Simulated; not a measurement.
# Sn2Co2S8Cu4, a composed functional: a self-consistent calculation at fixed positions

Program: an electronic-structure code (development build), plane waves with its own PAW datasets. The cell is a slab in vacuum. It was generated, and needn't be a real material.

## Input

Lengths are in Å, energies in eV and positions fractional. Keys for the starting density, mixing and convergence are left out.

```yaml
crystal:
  lattice:
    - [5.419706, 0.0, 0.0]
    - [3.035759, -6.106913, 0.0]
    - [0.0, 0.0, 25.95595122]
  atoms:
    - { symbol: Sn, position: [0.356378, 0.285723, 0.43993754] }
    - { symbol: Sn, position: [0.153454, 0.676662, 0.62558991] }
    - { symbol: Co, position: [0.970485, 0.054599, 0.348572] }
    - { symbol: Co, position: [0.751753, 0.491627, 0.53160091] }
    - { symbol: S, position: [0.255843, 0.949418, 0.42518366] }
    - { symbol: S, position: [0.02846, 0.377517, 0.60945478] }
    - { symbol: S, position: [0.540768, 0.411586, 0.36700466] }
    - { symbol: S, position: [0.351717, 0.779367, 0.55854445] }
    - { symbol: S, position: [0.885676, 0.761485, 0.32747789] }
    - { symbol: S, position: [0.646845, 0.161989, 0.5120134] }
    - { symbol: S, position: [0.933361, 0.602513, 0.46064797] }
    - { symbol: S, position: [0.717742, 0.009551, 0.64678584] }
    - { symbol: Cu, position: [0.668185, 0.649614, 0.39873548] }
    - { symbol: Cu, position: [0.425992, 0.07289, 0.57909078] }
    - { symbol: Cu, position: [0.053664, 0.896578, 0.4888968] }
    - { symbol: Cu, position: [0.844829, 0.289849, 0.67252212] }
kpoints:
  mp_grid: { grid: [4, 3, 1], shift: [0.5, 0.0, 0.0] }
magnetization:
  spin_polarized: false
scf:
  occupations: { method: fermi_dirac }
  lower_state_search: "off"
hamiltonian:
  pseudopotentials: { kind: paw }
  xc: { exchange: r2scan, correlation: pbesol }
efield:
  axis: 3
  dipole_correction: true
basis:
  ecutwfc: 500
```

## Result

- Free energy: -56177.9178 eV per cell, -3511.1199 eV per atom (its zero depends on the PAW datasets)
- Energy extrapolated to zero smearing: -56177.7282 eV per cell
- Valence electrons: 186
- k-points at the start of the run: 6
- Spin: not polarised

Electrons near each atom are the smooth valence density's integral over a sphere (radii in Å: Sn 1.40, Co 1.39, S 1.32, Cu 1.40). The spheres may overlap, only waves up to 11 Å⁻¹ are summed, and the values aren't ionic charges.

| Atom | Electrons |
|---|---|
| Sn 1 | 12.27 |
| Sn 2 | 12.28 |
| Co 3 | 16.09 |
| Co 4 | 16.34 |
| S 5 | 5.48 |
| S 6 | 5.50 |
| S 7 | 5.33 |
| S 8 | 5.57 |
| S 9 | 5.13 |
| S 10 | 5.49 |
| S 11 | 5.59 |
| S 12 | 5.35 |
| Cu 13 | 18.90 |
| Cu 14 | 18.70 |
| Cu 15 | 18.90 |
| Cu 16 | 18.37 |

Long-wave Fourier components of the smooth valence density, as its integral over the cell times exp(-iG·r), in electrons:

| h k l | d, Å | Re | Im |
|---|---|---|---|
| 0 0 1 | 25.956 | -146 | 4.74 |
| 0 0 2 | 12.978 | 57.4 | -3.72 |
| 0 0 3 | 8.652 | 15.6 | -1.63 |
| 0 0 4 | 6.489 | -33.4 | 4.01 |
| 0 1 0 | 6.107 | 8.13 | -2.90 |
| 0 1 1 | 5.945 | 11.0 | -7.44 |
| 0 1 -1 | 5.945 | -22.9 | 2.34 |
| 0 1 2 | 5.526 | -16.1 | 13.5 |
| 0 1 -2 | 5.526 | 19.4 | 10.8 |
| 0 0 5 | 5.191 | 8.69 | 1.14 |
| 1 1 0 | 5.049 | 16.0 | -17.4 |
| 0 1 3 | 4.989 | 5.02 | -4.11 |
| 0 1 -3 | 4.989 | -3.72 | -22.6 |
| 1 1 1 | 4.956 | -5.81 | 10.3 |

This state isn't known to be the ground state.
